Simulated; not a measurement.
# C3O2H4N2, HSE06: a self-consistent calculation at fixed positions

Program: an electronic-structure code (development build), plane waves with its own PAW datasets. The system is an isolated atom, molecule or cluster in a periodic box.

## Input

Lengths are in Å, energies in eV and positions fractional. Keys for the starting density, mixing and convergence are left out.

```yaml
crystal:
  lattice:
    - [11.779641, 0.0, 0.0]
    - [0.0, 11.779641, 0.0]
    - [0.0, 0.0, 11.779641]
  atoms:
    - { symbol: C, position: [0.5, 0.5, 0.5] }
    - { symbol: O, position: [0.566476983, 0.566476983, 0.566476983] }
    - { symbol: H, position: [0.568108373, 0.568108373, 0.648790121] }
    - { symbol: H, position: [0.621896205, 0.621896205, 0.541214456] }
    - { symbol: O, position: [0.566476983, 0.433523017, 0.433523017] }
    - { symbol: H, position: [0.621896205, 0.378103795, 0.458785544] }
    - { symbol: H, position: [0.568108373, 0.431891627, 0.351209879] }
    - { symbol: C, position: [0.425157762, 0.574842238, 0.425157762] }
    - { symbol: "N", position: [0.3683032, 0.6316968, 0.3683032] }
    - { symbol: C, position: [0.425157762, 0.425157762, 0.574842238] }
    - { symbol: "N", position: [0.3683032, 0.3683032, 0.6316968] }
kpoints:
  mp_grid: { grid: [1, 1, 1], shift: [0, 0, 0] }
magnetization:
  spin_polarized: false
scf:
  occupations: { method: fermi_dirac }
hamiltonian:
  pseudopotentials: { kind: paw }
  xc: hse06
basis:
  ecutwfc: 420
```

## Result

- Free energy: -2705.6672 eV per cell, -245.9697 eV per atom (its zero depends on the PAW datasets)
- Valence electrons: 38
- k-points at the start of the run: 1
- Spin: not polarised

Electrons near each atom are the smooth valence density's integral over a sphere (radii in Å: C 1.06, O 0.95, H 0.66, N 1.02). The spheres may overlap, only waves up to 11 Å⁻¹ are summed, and the values aren't ionic charges.

| Atom | Electrons |
|---|---|
| C 1 | 5.23 |
| O 2 | 6.26 |
| H 3 | 1.01 |
| H 4 | 1.00 |
| O 5 | 6.26 |
| H 6 | 1.00 |
| H 7 | 1.01 |
| C 8 | 4.86 |
| N 9 | 5.22 |
| C 10 | 4.86 |
| N 11 | 5.22 |

Long-wave Fourier components of the smooth valence density, as its integral over the cell times exp(-iG·r), in electrons:

| h k l | d, Å | Re | Im |
|---|---|---|---|
| 0 0 1 | 11.780 | -30.7 | 0.00 |
| 0 1 0 | 11.780 | -30.9 | 0.00 |
| 1 0 0 | 11.780 | -30.8 | -4.15 |
| 0 1 1 | 8.329 | 29.6 | 0.00 |
| 0 1 -1 | 8.329 | 21.2 | 0.00 |
| 1 0 1 | 8.329 | 25.4 | 2.03 |
| 1 0 -1 | 8.329 | 25.4 | 2.03 |
| 1 1 0 | 8.329 | 25.6 | 2.08 |
| 1 -1 0 | 8.329 | 25.6 | 2.08 |
| 1 1 1 | 6.801 | -23.8 | -6.45 |
| 1 1 -1 | 6.801 | -18.9 | 4.88 |
| 1 -1 1 | 6.801 | -18.9 | 4.88 |
| 1 -1 -1 | 6.801 | -23.8 | -6.45 |
| 0 0 2 | 5.890 | 14.5 | 0.00 |

This state isn't known to be the ground state.
